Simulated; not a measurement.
# Re2O4, PBE: a self-consistent calculation at fixed positions

Program: an electronic-structure code (development build), plane waves with its own PAW datasets. The cell is a known structure type with other elements put in, at an estimated volume. It was generated, and needn't be a real material.

## Input

Lengths are in Å, energies in eV and positions fractional. Keys for the starting density, mixing and convergence are left out.

```yaml
crystal:
  lattice:
    - [4.58504102, 0.0, 0.0]
    - [0.0, 4.58504102, 0.0]
    - [0.0, 0.0, 3.0139844]
  atoms:
    - { symbol: Re, position: [0.0, 0.0, 0.0], spin: 3.0 }
    - { symbol: Re, position: [0.5, 0.5, 0.5], spin: 3.0 }
    - { symbol: O, position: [0.304, 0.304, 0.0] }
    - { symbol: O, position: [0.696, 0.696, 0.0] }
    - { symbol: O, position: [0.804, 0.196, 0.5] }
    - { symbol: O, position: [0.196, 0.804, 0.5] }
kpoints:
  mp_grid: { grid: [4, 4, 6], shift: [0.0, 0.0, 0.5] }
magnetization:
  spin_polarized: true
scf:
  occupations: { method: fermi_dirac, width: 0.0409 }
hamiltonian:
  pseudopotentials: { kind: paw }
  xc: pbe
basis:
  ecutwfc: 420
```

## Result

- Free energy: -24002.9738 eV per cell, -4000.4956 eV per atom (its zero depends on the PAW datasets)
- Energy extrapolated to zero smearing: -24002.9674 eV per cell
- Valence electrons: 54
- k-points at the start of the run: 48 (the crystal's symmetry wasn't imposed)
- Spin: collinear
- Total spin moment of the cell: about 0.0 μB

Electrons near each atom are the smooth valence density's integral over a sphere (radii in Å: Re 1.40, O 0.95). The spheres may overlap, only waves up to 11 Å⁻¹ are summed, and the values aren't ionic charges. The spin moments are the program's own, from other spheres that don't overlap.

| Atom | Electrons | Spin moment, μB |
|---|---|---|
| Re 1 | 14.46 | -0.76 |
| Re 2 | 14.46 | 0.76 |
| O 3 | 5.87 | 0.04 |
| O 4 | 5.87 | 0.04 |
| O 5 | 5.87 | -0.04 |
| O 6 | 5.87 | -0.04 |

Long-wave Fourier components of the smooth valence density, as its integral over the cell times exp(-iG·r), in electrons:

| h k l | d, Å | Re | Im |
|---|---|---|---|
| 1 1 0 | 3.242 | 19.5 | 0.00 |
| 1 -1 0 | 3.242 | 19.5 | 0.00 |
| 0 1 1 | 2.519 | 8.12 | 0.00 |
| 0 1 -1 | 2.519 | 8.12 | 0.00 |
| 1 0 1 | 2.519 | 8.12 | 0.00 |
| 1 0 -1 | 2.519 | 8.12 | 0.00 |
| 0 2 0 | 2.292 | 0.60 | 0.00 |
| 2 0 0 | 2.292 | 0.60 | 0.00 |
| 1 1 1 | 2.208 | -12.1 | 0.00 |
| 1 1 -1 | 2.208 | -12.1 | 0.00 |
| 1 -1 1 | 2.208 | 12.1 | 0.00 |
| 1 -1 -1 | 2.208 | 12.1 | 0.00 |
| 1 2 0 | 2.050 | 7.47 | 0.00 |
| 1 -2 0 | 2.050 | -7.47 | 0.00 |

This state isn't known to be the ground state.
